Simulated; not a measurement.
# NdH2, PBE: a self-consistent calculation at fixed positions

Program: an electronic-structure code (development build), plane waves with its own PAW datasets. The cell is a known structure type with other elements put in, then strained and with its atoms displaced. It was generated, and needn't be a real material.

## Input

Lengths are in Å, energies in eV and positions fractional. Keys for the starting density, mixing and convergence are left out.

```yaml
crystal:
  lattice:
    - [-0.013539, 2.625991, 2.668462]
    - [2.683779, -0.012753, 2.667676]
    - [2.733148, 2.674574, -0.062121]
  atoms:
    - { symbol: Nd, position: [0.001969, 0.997356, 0.003884] }
    - { symbol: H, position: [0.237904, 0.260237, 0.265967] }
    - { symbol: H, position: [0.749671, 0.742348, 0.754293] }
kpoints:
  mp_grid: { grid: [6, 6, 6], shift: [0.0, 0.0, 0.0] }
magnetization:
  spin_polarized: false
scf:
  occupations: { method: fermi_dirac }
  lower_state_search: "off"
hamiltonian:
  pseudopotentials: { kind: paw }
  xc: pbe
basis:
  ecutwfc: 420
```

## Result

- Free energy: -7362.8861 eV per cell, -2454.2954 eV per atom (its zero depends on the PAW datasets)
- Energy extrapolated to zero smearing: -7362.6017 eV per cell
- Valence electrons: 16
- k-points at the start of the run: 112
- Spin: not polarised

Electrons near each atom are the smooth valence density's integral over a sphere (radii in Å: Nd 1.40, H 0.66). The spheres may overlap, only waves up to 11 Å⁻¹ are summed, and the values aren't ionic charges.

| Atom | Electrons |
|---|---|
| Nd 1 | 11.52 |
| H 2 | 0.68 |
| H 3 | 0.68 |

Long-wave Fourier components of the smooth valence density, as its integral over the cell times exp(-iG·r), in electrons:

| h k l | d, Å | Re | Im |
|---|---|---|---|
| 0 0 1 | 3.168 | 6.89 | -0.17 |
| 0 1 0 | 3.092 | 6.65 | 0.11 |
| 1 0 0 | 3.092 | 6.81 | -0.08 |
| 1 1 1 | 3.072 | 6.78 | -0.14 |
| 0 1 1 | 2.715 | 4.34 | 0.06 |
| 1 1 0 | 2.698 | 4.29 | -0.02 |
| 1 0 1 | 2.656 | 4.18 | -0.17 |
| 1 0 -1 | 1.936 | 3.85 | 0.13 |
| 0 1 -1 | 1.915 | 3.74 | 0.17 |
| 1 1 2 | 1.911 | 3.72 | -0.21 |
| 1 2 1 | 1.892 | 3.63 | -0.05 |
| 1 -1 0 | 1.886 | 3.59 | -0.04 |
| 2 1 1 | 1.872 | 3.52 | -0.08 |
| 0 1 2 | 1.653 | 1.76 | -0.07 |

This state isn't known to be the ground state.
